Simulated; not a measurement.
# NCPH4, PBE: a self-consistent calculation at fixed positions

Program: an electronic-structure code (development build), plane waves with its own PAW datasets. The system is an isolated atom, molecule or cluster in a periodic box.

## Input

Lengths are in Å, energies in eV and positions fractional. Keys for the starting density, mixing and convergence are left out.

```yaml
crystal:
  lattice:
    - [11.553327, 0.0, 0.0]
    - [0.0, 11.170144, 0.0]
    - [0.0, 0.0, 10.310712]
  atoms:
    - { symbol: "N", position: [0.558849051, 0.5826171, 0.53036615] }
    - { symbol: C, position: [0.553823233, 0.461262896, 0.470589613] }
    - { symbol: P, position: [0.446049913, 0.373588551, 0.507226743] }
    - { symbol: H, position: [0.493993041, 0.626411449, 0.486476165] }
    - { symbol: H, position: [0.638802051, 0.618735616, 0.490491248] }
    - { symbol: H, position: [0.6220119, 0.429676727, 0.404728422] }
    - { symbol: H, position: [0.361197949, 0.419655469, 0.595271578] }
kpoints:
  mp_grid: { grid: [1, 1, 1], shift: [0.0, 0.0, 0.0] }
magnetization:
  spin_polarized: false
scf:
  occupations: { method: fermi_dirac, width: 0.0169 }
  lower_state_search: "off"
hamiltonian:
  pseudopotentials: { kind: paw }
  xc: pbe
basis:
  ecutwfc: 420
```

## Result

- Free energy: -1452.7401 eV per cell, -207.5343 eV per atom (its zero depends on the PAW datasets)
- Energy extrapolated to zero smearing: -1452.7401 eV per cell
- Valence electrons: 18
- k-points at the start of the run: 1
- Spin: not polarised

Electrons near each atom are the smooth valence density's integral over a sphere (radii in Å: N 1.02, C 1.06, P 1.39, H 0.66). The spheres may overlap, only waves up to 11 Å⁻¹ are summed, and the values aren't ionic charges.

| Atom | Electrons |
|---|---|
| N 1 | 5.34 |
| C 2 | 4.40 |
| P 3 | 5.16 |
| H 4 | 0.99 |
| H 5 | 0.85 |
| H 6 | 0.85 |
| H 7 | 0.73 |

Long-wave Fourier components of the smooth valence density, as its integral over the cell times exp(-iG·r), in electrons:

| h k l | d, Å | Re | Im |
|---|---|---|---|
| 1 0 0 | 11.553 | -15.6 | 2.04 |
| 0 1 0 | 11.170 | -14.2 | -1.51 |
| 0 0 1 | 10.311 | -16.5 | 0.40 |
| 1 1 0 | 8.030 | 10.2 | -0.90 |
| 1 -1 0 | 8.030 | 14.4 | -3.28 |
| 1 0 1 | 7.693 | 14.9 | -2.30 |
| 1 0 -1 | 7.693 | 13.7 | -1.68 |
| 0 1 1 | 7.576 | 12.6 | 0.94 |
| 0 1 -1 | 7.576 | 13.5 | 1.43 |
| 1 1 1 | 6.336 | -9.48 | 0.73 |
| 1 1 -1 | 6.336 | -9.23 | 1.40 |
| 1 -1 1 | 6.336 | -14.3 | 3.65 |
| 1 -1 -1 | 6.336 | -12.3 | 2.26 |
| 2 0 0 | 5.777 | 9.73 | -3.57 |

This state isn't known to be the ground state.
